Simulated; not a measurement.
# Sb2Tm6Fe, PBE: a self-consistent calculation at fixed positions

Program: an electronic-structure code (development build), plane waves with its own PAW datasets. The cell matches entry 1531863 of the Crystallography Open Database, at 0.976 times its volume per atom.

## Input

Lengths are in Å, energies in eV and positions fractional. Keys for the starting density, mixing and convergence are left out.

```yaml
crystal:
  lattice:
    - [7.931872, 0.0, 0.0]
    - [-3.965936, 6.869208, 0.0]
    - [0.0, 0.0, 4.080495]
  atoms:
    - { symbol: Sb, position: [0.3333, 0.6667, 0.0] }
    - { symbol: Sb, position: [0.6667, 0.3333, 0.0] }
    - { symbol: Tm, position: [0.242, 0.0, 0.0] }
    - { symbol: Tm, position: [0.758, 0.758, 0.0] }
    - { symbol: Tm, position: [0.0, 0.242, 0.0] }
    - { symbol: Tm, position: [0.597, 0.0, 0.5] }
    - { symbol: Tm, position: [0.403, 0.403, 0.5] }
    - { symbol: Tm, position: [0.0, 0.597, 0.5] }
    - { symbol: Fe, position: [0.0, 0.0, 0.5] }
kpoints:
  mp_grid: { grid: [3, 3, 5], shift: [0.0, 0.0, 0.0] }
magnetization:
  spin_polarized: false
scf:
  occupations: { method: fermi_dirac }
  lower_state_search: "off"
hamiltonian:
  pseudopotentials: { kind: paw }
  xc: pbe
basis:
  ecutwfc: 420
```

## Result

- Free energy: -94922.0117 eV per cell, -10546.8902 eV per atom (its zero depends on the PAW datasets)
- Energy extrapolated to zero smearing: -94920.9313 eV per cell
- Valence electrons: 184
- k-points at the start of the run: 12
- Spin: not polarised

Electrons near each atom are the smooth valence density's integral over a sphere (radii in Å: Sb 1.40, Tm 1.40, Fe 1.40). The spheres may overlap, only waves up to 11 Å⁻¹ are summed, and the values aren't ionic charges.

| Atom | Electrons |
|---|---|
| Sb 1 | 13.40 |
| Sb 2 | 13.40 |
| Tm 3 | 20.98 |
| Tm 4 | 20.98 |
| Tm 5 | 20.98 |
| Tm 6 | 20.90 |
| Tm 7 | 20.90 |
| Tm 8 | 20.90 |
| Fe 9 | 15.60 |

Long-wave Fourier components of the smooth valence density, as its integral over the cell times exp(-iG·r), in electrons:

| h k l | d, Å | Re | Im |
|---|---|---|---|
| 0 1 0 | 6.869 | 11.4 | 0.00 |
| 1 0 0 | 6.869 | 11.4 | 0.00 |
| 1 -1 0 | 6.869 | 11.3 | 0.00 |
| 0 0 1 | 4.080 | 8.84 | 0.00 |
| 1 1 0 | 3.966 | -4.57 | 3.38 |
| 1 -2 0 | 3.966 | -4.57 | 3.38 |
| 2 -1 0 | 3.966 | -4.57 | -3.38 |
| 0 1 1 | 3.508 | 7.22 | 0.00 |
| 0 1 -1 | 3.508 | 7.22 | 0.00 |
| 1 0 1 | 3.508 | 7.22 | 0.00 |
| 1 0 -1 | 3.508 | 7.22 | 0.00 |
| 1 -1 1 | 3.508 | 7.21 | 0.00 |
| 1 -1 -1 | 3.508 | 7.21 | 0.00 |
| 0 2 0 | 3.435 | 14.3 | 0.00 |

This state isn't known to be the ground state.
